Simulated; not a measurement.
# Mn8Er4, r2SCAN: a self-consistent calculation at fixed positions

Program: an electronic-structure code (development build), plane waves with its own PAW datasets. The cell is disordered. It was generated, and needn't be a real material.

## Input

Lengths are in Å, energies in eV and positions fractional. Keys for the starting density, mixing and convergence are left out.

```yaml
crystal:
  lattice:
    - [5.587997, -0.602744, -1.467929]
    - [-0.104635, 6.767414, 0.552891]
    - [-0.381111, -0.14147, 6.060069]
  atoms:
    - { symbol: Mn, position: [0.036118, 0.942459, 0.585684] }
    - { symbol: Mn, position: [0.972548, 0.373567, 0.044224] }
    - { symbol: Mn, position: [0.033992, 0.620665, 0.411326] }
    - { symbol: Mn, position: [0.203875, 0.100643, 0.016346] }
    - { symbol: Mn, position: [0.337627, 0.906312, 0.382008] }
    - { symbol: Mn, position: [0.314796, 0.734927, 0.848101] }
    - { symbol: Mn, position: [0.458732, 0.080811, 0.751522] }
    - { symbol: Mn, position: [0.832383, 0.218976, 0.656781] }
    - { symbol: Er, position: [0.565445, 0.471184, 0.154965] }
    - { symbol: Er, position: [0.873257, 0.759436, 0.930392] }
    - { symbol: Er, position: [0.708262, 0.057467, 0.20365] }
    - { symbol: Er, position: [0.471964, 0.47215, 0.616614] }
kpoints:
  mp_grid: { grid: [4, 3, 3], shift: [0.5, 0.5, 0.5] }
magnetization:
  spin_polarized: false
scf:
  occupations: { method: fermi_dirac }
  lower_state_search: standard
hamiltonian:
  pseudopotentials: { kind: paw }
  xc: r2scan
basis:
  ecutwfc: 500
```

## Result

- Free energy: -79603.3212 eV per cell, -6633.6101 eV per atom (its zero depends on the PAW datasets)
- Energy extrapolated to zero smearing: -79602.4207 eV per cell
- Valence electrons: 208
- k-points at the start of the run: 18
- Spin: not polarised

Electrons near each atom are the smooth valence density's integral over a sphere (radii in Å: Mn 1.40, Er 1.40). The spheres may overlap, only waves up to 11 Å⁻¹ are summed, and the values aren't ionic charges.

| Atom | Electrons |
|---|---|
| Mn 1 | 14.74 |
| Mn 2 | 14.44 |
| Mn 3 | 14.43 |
| Mn 4 | 14.55 |
| Mn 5 | 14.44 |
| Mn 6 | 14.52 |
| Mn 7 | 14.70 |
| Mn 8 | 14.41 |
| Er 9 | 20.20 |
| Er 10 | 20.21 |
| Er 11 | 20.23 |
| Er 12 | 20.15 |

Long-wave Fourier components of the smooth valence density, as its integral over the cell times exp(-iG·r), in electrons:

| h k l | d, Å | Re | Im |
|---|---|---|---|
| 0 1 0 | 6.724 | 10.0 | 3.29 |
| 0 0 1 | 5.774 | 13.4 | 7.97 |
| 1 0 0 | 5.478 | -3.32 | 4.45 |
| 1 0 -1 | 4.767 | -8.21 | 12.2 |
| 1 -1 0 | 4.538 | -6.01 | -20.8 |
| 0 1 1 | 4.418 | -5.65 | 0.94 |
| 0 1 -1 | 4.344 | 2.61 | -7.97 |
| 1 -1 -1 | 4.139 | 6.36 | -7.88 |
| 1 1 0 | 4.005 | 28.7 | 5.08 |
| 1 1 -1 | 3.679 | -26.0 | -21.0 |
| 1 0 1 | 3.479 | 19.0 | 11.9 |
| 0 2 0 | 3.362 | 26.3 | -6.41 |
| 1 -1 1 | 3.183 | 14.3 | 9.92 |
| 1 -2 0 | 3.043 | -40.8 | -5.91 |

This state isn't known to be the ground state.
